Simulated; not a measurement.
# Si3Tm2, r2SCAN: a self-consistent calculation at fixed positions

Program: an electronic-structure code (development build), plane waves with its own PAW datasets. The cell is a crystal's, with a point defect. It was generated, and needn't be a real material.

## Input

Lengths are in Å, energies in eV and positions fractional. Keys for the starting density, mixing and convergence are left out.

```yaml
crystal:
  lattice:
    - [0.042496, 4.027867, 0.006005]
    - [3.932493, 0.042496, 0.044783]
    - [1.913702, 2.025286, -6.662678]
  atoms:
    - { symbol: Si, position: [0.073074, 0.547605, 0.684098] }
    - { symbol: Si, position: [0.391459, 0.797731, 0.356124] }
    - { symbol: Si, position: [0.659625, 0.553451, 0.818786] }
    - { symbol: Tm, position: [0.956878, 0.953554, 0.013628] }
    - { symbol: Tm, position: [0.712349, 0.295201, 0.509203] }
kpoints:
  mp_grid: { grid: [5, 5, 3], shift: [0.5, 0.5, 0.5] }
magnetization:
  spin_polarized: false
scf:
  occupations: { method: fermi_dirac }
  lower_state_search: standard
hamiltonian:
  pseudopotentials: { kind: paw }
  xc: r2scan
basis:
  ecutwfc: 500
```

## Result

- Free energy: -27757.4894 eV per cell, -5551.4979 eV per atom (its zero depends on the PAW datasets)
- Energy extrapolated to zero smearing: -27757.2010 eV per cell
- Valence electrons: 58
- k-points at the start of the run: 38
- Spin: not polarised

Electrons near each atom are the smooth valence density's integral over a sphere (radii in Å: Si 1.40, Tm 1.40). The spheres may overlap, only waves up to 11 Å⁻¹ are summed, and the values aren't ionic charges.

| Atom | Electrons |
|---|---|
| Si 1 | 4.38 |
| Si 2 | 3.44 |
| Si 3 | 4.17 |
| Tm 4 | 20.88 |
| Tm 5 | 21.12 |

Long-wave Fourier components of the smooth valence density, as its integral over the cell times exp(-iG·r), in electrons:

| h k l | d, Å | Re | Im |
|---|---|---|---|
| 0 0 1 | 6.687 | -2.00 | 2.71 |
| 1 0 0 | 3.859 | 12.1 | 21.9 |
| 1 0 1 | 3.853 | 18.7 | -10.6 |
| 0 1 0 | 3.795 | 8.92 | -8.96 |
| 0 1 1 | 3.749 | 23.3 | 15.5 |
| 0 0 2 | 3.343 | 30.7 | -3.24 |
| 1 0 -1 | 2.992 | 20.3 | -9.86 |
| 1 0 2 | 2.985 | 13.2 | 15.1 |
| 0 1 -1 | 2.982 | 17.7 | 22.8 |
| 0 1 2 | 2.916 | 9.61 | -12.8 |
| 1 1 1 | 2.844 | -1.68 | 7.71 |
| 1 -1 0 | 2.784 | 1.30 | -7.91 |
| 1 1 0 | 2.634 | 26.6 | 6.20 |
| 1 1 2 | 2.600 | 29.2 | 4.06 |

This state isn't known to be the ground state.
